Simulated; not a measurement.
# Rb2Br6Mn2, revPBE: a self-consistent calculation at fixed positions

Program: an electronic-structure code (development build), plane waves with its own PAW datasets. The cell matches entry 1532234 of the Crystallography Open Database, at 1.031 times its volume per atom.

## Input

Lengths are in Å, energies in eV and positions fractional. Keys for the starting density, mixing and convergence are left out.

```yaml
crystal:
  lattice:
    - [3.769562, 6.529072, 0.0]
    - [-3.769562, 6.529072, 0.0]
    - [0.0, 0.0, 6.610626]
  atoms:
    - { symbol: Rb, position: [0.3333, 0.3334, 0.75] }
    - { symbol: Rb, position: [0.6666, 0.6667, 0.25] }
    - { symbol: Br, position: [0.16, 0.16, 0.25] }
    - { symbol: Br, position: [0.84, 0.32, 0.75] }
    - { symbol: Br, position: [0.68, 0.16, 0.25] }
    - { symbol: Br, position: [0.84, 0.84, 0.75] }
    - { symbol: Br, position: [0.16, 0.68, 0.25] }
    - { symbol: Br, position: [0.32, 0.84, 0.75] }
    - { symbol: Mn, position: [0.0, 0.0, 0.0] }
    - { symbol: Mn, position: [0.0, 0.0, 0.5] }
kpoints:
  mp_grid: { grid: [3, 3, 3], shift: [0.0, 0.0, 0.0] }
magnetization:
  spin_polarized: false
scf:
  occupations: { method: gaussian, width: 0.0139 }
  lower_state_search: "off"
hamiltonian:
  pseudopotentials: { kind: paw }
  xc: revpbe
basis:
  ecutwfc: 420
```

## Result

- Free energy: -31081.7992 eV per cell, -3108.1799 eV per atom (its zero depends on the PAW datasets)
- Energy extrapolated to zero smearing: -31081.7970 eV per cell
- Valence electrons: 90
- k-points at the start of the run: 8
- Spin: not polarised

Electrons near each atom are the smooth valence density's integral over a sphere (radii in Å: Rb 1.40, Br 1.40, Mn 1.40). The spheres may overlap, only waves up to 11 Å⁻¹ are summed, and the values aren't ionic charges.

| Atom | Electrons |
|---|---|
| Rb 1 | 7.43 |
| Rb 2 | 7.43 |
| Br 3 | 6.08 |
| Br 4 | 6.08 |
| Br 5 | 6.08 |
| Br 6 | 6.08 |
| Br 7 | 6.08 |
| Br 8 | 6.08 |
| Mn 9 | 14.06 |
| Mn 10 | 14.06 |

Long-wave Fourier components of the smooth valence density, as its integral over the cell times exp(-iG·r), in electrons:

| h k l | d, Å | Re | Im |
|---|---|---|---|
| 0 1 0 | 6.529 | 27.6 | 0.00 |
| 1 0 0 | 6.529 | 27.6 | 0.00 |
| 1 1 0 | 6.529 | 27.6 | 0.00 |
| 0 1 1 | 4.645 | 3.02 | 0.00 |
| 0 1 -1 | 4.645 | -3.02 | 0.00 |
| 1 0 1 | 4.645 | 3.02 | 0.00 |
| 1 0 -1 | 4.645 | -3.02 | 0.00 |
| 1 1 1 | 4.645 | -3.02 | 0.00 |
| 1 1 -1 | 4.645 | 3.02 | 0.00 |
| 1 -1 0 | 3.770 | 25.7 | 0.01 |
| 1 2 0 | 3.770 | 25.7 | 0.00 |
| 2 1 0 | 3.770 | 25.7 | 0.00 |
| 0 0 2 | 3.305 | -7.91 | 0.00 |
| 0 2 0 | 3.264 | 7.26 | 0.00 |

This state isn't known to be the ground state.
